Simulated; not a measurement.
# Al2V4O8B, PBE: a self-consistent calculation at fixed positions

Program: an electronic-structure code (development build), plane waves with its own PAW datasets. The cell is a crystal's, with a point defect. It was generated, and needn't be a real material.

## Input

Lengths are in Å, energies in eV and positions fractional. Keys for the starting density, mixing and convergence are left out.

```yaml
crystal:
  lattice:
    - [0.00011, 4.265825, 4.267757]
    - [4.267028, -0.003062, 4.270929]
    - [4.263099, 4.265067, 0.000867]
  atoms:
    - { symbol: Al, position: [0.012135, 0.982463, 0.004946] }
    - { symbol: Al, position: [0.252703, 0.20348, 0.264864] }
    - { symbol: V, position: [0.60761, 0.65824, 0.615206] }
    - { symbol: V, position: [0.119887, 0.60372, 0.632651] }
    - { symbol: V, position: [0.617501, 0.633156, 0.125952] }
    - { symbol: V, position: [0.645464, 0.101379, 0.61665] }
    - { symbol: O, position: [0.355497, 0.40905, 0.367719] }
    - { symbol: O, position: [0.408493, 0.869679, 0.874914] }
    - { symbol: O, position: [0.397806, 0.39369, 0.862693] }
    - { symbol: O, position: [0.877859, 0.386546, 0.883384] }
    - { symbol: O, position: [0.889799, 0.377137, 0.367058] }
    - { symbol: O, position: [0.874541, 0.87502, 0.870971] }
    - { symbol: O, position: [0.36381, 0.90006, 0.343515] }
    - { symbol: O, position: [0.862957, 0.894662, 0.378483] }
    - { symbol: B, position: [0.284466, 0.070545, 0.566543] }
kpoints:
  mp_grid: { grid: [4, 4, 4], shift: [0.0, 0.5, 0.0] }
magnetization:
  spin_polarized: false
scf:
  occupations: { method: fermi_dirac }
  lower_state_search: "off"
hamiltonian:
  pseudopotentials: { kind: paw }
  xc: pbe
basis:
  ecutwfc: 420
```

## Result

- Free energy: -17420.5667 eV per cell, -1161.3711 eV per atom (its zero depends on the PAW datasets)
- Energy extrapolated to zero smearing: -17420.3810 eV per cell
- Valence electrons: 109
- k-points at the start of the run: 32
- Spin: not polarised

Electrons near each atom are the smooth valence density's integral over a sphere (radii in Å: Al 1.40, V 1.40, O 0.95, B 1.15). The spheres may overlap, only waves up to 11 Å⁻¹ are summed, and the values aren't ionic charges.

| Atom | Electrons |
|---|---|
| Al 1 | 3.04 |
| Al 2 | 5.04 |
| V 3 | 12.49 |
| V 4 | 12.46 |
| V 5 | 12.55 |
| V 6 | 12.61 |
| O 7 | 5.69 |
| O 8 | 5.79 |
| O 9 | 5.67 |
| O 10 | 5.70 |
| O 11 | 5.70 |
| O 12 | 5.72 |
| O 13 | 5.92 |
| O 14 | 5.79 |
| B 15 | 3.10 |

Long-wave Fourier components of the smooth valence density, as its integral over the cell times exp(-iG·r), in electrons:

| h k l | d, Å | Re | Im |
|---|---|---|---|
| 0 1 0 | 4.931 | -9.56 | 15.3 |
| 1 1 1 | 4.926 | -11.5 | -15.2 |
| 1 0 0 | 4.926 | -14.2 | 11.9 |
| 0 0 1 | 4.925 | -15.5 | 13.2 |
| 1 1 0 | 4.269 | -4.53 | -2.17 |
| 1 0 1 | 4.267 | -1.59 | 1.76 |
| 0 1 1 | 4.265 | -4.52 | 1.44 |
| 0 1 -1 | 3.019 | -0.91 | 0.73 |
| 1 2 1 | 3.019 | 2.51 | 1.21 |
| 1 -1 0 | 3.018 | 1.11 | 7.57 |
| 2 1 1 | 3.017 | 1.60 | -2.65 |
| 1 0 -1 | 3.016 | 0.59 | 1.14 |
| 1 1 2 | 3.015 | -1.08 | 1.79 |
| 1 2 0 | 2.575 | 9.78 | 6.08 |

This state isn't known to be the ground state.
